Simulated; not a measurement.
# Br4Cd2, PBE: a self-consistent calculation at fixed positions

Program: an electronic-structure code (development build), plane waves with its own PAW datasets. The cell is a crystal's, with a point defect. It was generated, and needn't be a real material.

## Input

Lengths are in Å, energies in eV and positions fractional. Keys for the starting density, mixing and convergence are left out.

```yaml
crystal:
  lattice:
    - [1.956825, 3.364268, -0.001007]
    - [-1.937277, 3.352982, 0.000482]
    - [-0.004695, -0.000955, 12.237879]
  atoms:
    - { symbol: Br, position: [0.336536, 0.285161, 0.996301] }
    - { symbol: Br, position: [0.668733, 0.665399, 0.495303] }
    - { symbol: Cd, position: [0.345054, 0.35515, 0.374483] }
    - { symbol: Br, position: [0.675111, 0.654395, 0.872708] }
    - { symbol: Cd, position: [0.02745, 0.989648, 0.257989] }
    - { symbol: Br, position: [0.980859, 0.003025, 0.75141] }
kpoints:
  mp_grid: { grid: [5, 5, 2], shift: [0.0, 0.0, 0.0] }
magnetization:
  spin_polarized: false
scf:
  occupations: { method: fermi_dirac }
  lower_state_search: "off"
hamiltonian:
  pseudopotentials: { kind: paw }
  xc: pbe
basis:
  ecutwfc: 420
```

## Result

- Free energy: -27639.2522 eV per cell, -4606.5420 eV per atom (its zero depends on the PAW datasets)
- Energy extrapolated to zero smearing: -27639.1744 eV per cell
- Valence electrons: 68
- k-points at the start of the run: 26
- Spin: not polarised

Electrons near each atom are the smooth valence density's integral over a sphere (radii in Å: Br 1.40, Cd 1.40). The spheres may overlap, only waves up to 11 Å⁻¹ are summed, and the values aren't ionic charges.

| Atom | Electrons |
|---|---|
| Br 1 | 6.02 |
| Br 2 | 6.13 |
| Cd 3 | 18.91 |
| Br 4 | 6.04 |
| Cd 5 | 18.78 |
| Br 6 | 6.01 |

Long-wave Fourier components of the smooth valence density, as its integral over the cell times exp(-iG·r), in electrons:

| h k l | d, Å | Re | Im |
|---|---|---|---|
| 0 0 1 | 12.238 | -9.99 | -21.8 |
| 0 0 2 | 6.119 | -12.5 | 25.9 |
| 0 0 3 | 4.079 | 10.7 | 3.09 |
| 1 0 0 | 3.377 | 4.47 | -10.9 |
| 0 1 0 | 3.360 | 4.55 | -8.16 |
| 1 1 0 | 3.359 | 7.47 | 8.97 |
| 1 0 -1 | 3.256 | 16.8 | 10.7 |
| 1 0 1 | 3.255 | -9.15 | -1.37 |
| 0 1 1 | 3.241 | -3.54 | -2.25 |
| 0 1 -1 | 3.240 | 13.7 | 9.53 |
| 1 1 -1 | 3.239 | -8.90 | 2.52 |
| 1 1 1 | 3.239 | 10.2 | -15.0 |
| 0 0 4 | 3.059 | 5.69 | -2.75 |
| 1 0 -2 | 2.958 | -27.2 | 9.51 |

This state isn't known to be the ground state.
